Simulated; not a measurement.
# Pb2I4, PBE: a self-consistent calculation at fixed positions

Program: an electronic-structure code (development build), plane waves with its own PAW datasets. The cell is strained, with displaced atoms. It was generated, and needn't be a real material.

## Input

Lengths are in Å, energies in eV and positions fractional. Keys for the starting density, mixing and convergence are left out.

```yaml
crystal:
  lattice:
    - [4.505262, -0.015444, 0.008573]
    - [-2.266006, 3.906254, -0.000216]
    - [0.02626, 0.014397, 13.733715]
  atoms:
    - { symbol: Pb, position: [0.326162, 0.661102, 0.999962] }
    - { symbol: Pb, position: [0.66346, 0.338796, 0.49866] }
    - { symbol: I, position: [0.330086, 0.66611, 0.365603] }
    - { symbol: I, position: [0.667839, 0.335683, 0.871819] }
    - { symbol: I, position: [0.00254, 0.007929, 0.634332] }
    - { symbol: I, position: [0.987134, 0.99607, 0.135005] }
kpoints:
  mp_grid: { grid: [5, 5, 2], shift: [0.0, 0.5, 0.5] }
magnetization:
  spin_polarized: false
scf:
  occupations: { method: fermi_dirac }
  lower_state_search: "off"
hamiltonian:
  pseudopotentials: { kind: paw }
  xc: pbe
basis:
  ecutwfc: 420
```

## Result

- Free energy: -53868.2060 eV per cell, -8978.0343 eV per atom (its zero depends on the PAW datasets)
- Energy extrapolated to zero smearing: -53868.2060 eV per cell
- Valence electrons: 96
- k-points at the start of the run: 25
- Spin: not polarised

Electrons near each atom are the smooth valence density's integral over a sphere (radii in Å: Pb 1.40, I 1.40). The spheres may overlap, only waves up to 11 Å⁻¹ are summed, and the values aren't ionic charges.

| Atom | Electrons |
|---|---|
| Pb 1 | 11.87 |
| Pb 2 | 11.85 |
| I 3 | 15.10 |
| I 4 | 15.11 |
| I 5 | 15.09 |
| I 6 | 15.10 |

Long-wave Fourier components of the smooth valence density, as its integral over the cell times exp(-iG·r), in electrons:

| h k l | d, Å | Re | Im |
|---|---|---|---|
| 0 0 1 | 13.734 | 0.42 | -0.60 |
| 0 0 2 | 6.867 | 17.9 | 0.28 |
| 0 0 3 | 4.578 | 0.88 | 1.10 |
| 1 -1 0 | 3.913 | 3.21 | 0.67 |
| 0 1 0 | 3.898 | 2.22 | -0.24 |
| 1 0 0 | 3.889 | 3.43 | 0.42 |
| 1 -1 1 | 3.765 | 14.7 | 2.31 |
| 1 -1 -1 | 3.760 | -15.9 | 1.61 |
| 0 1 1 | 3.752 | 15.4 | 1.97 |
| 0 1 -1 | 3.748 | -16.0 | 1.83 |
| 1 0 1 | 3.746 | -14.2 | -0.69 |
| 1 0 -1 | 3.738 | 14.5 | -0.86 |
| 0 0 4 | 3.433 | -27.2 | 2.18 |
| 1 -1 2 | 3.403 | -8.50 | -34.6 |

This state isn't known to be the ground state.
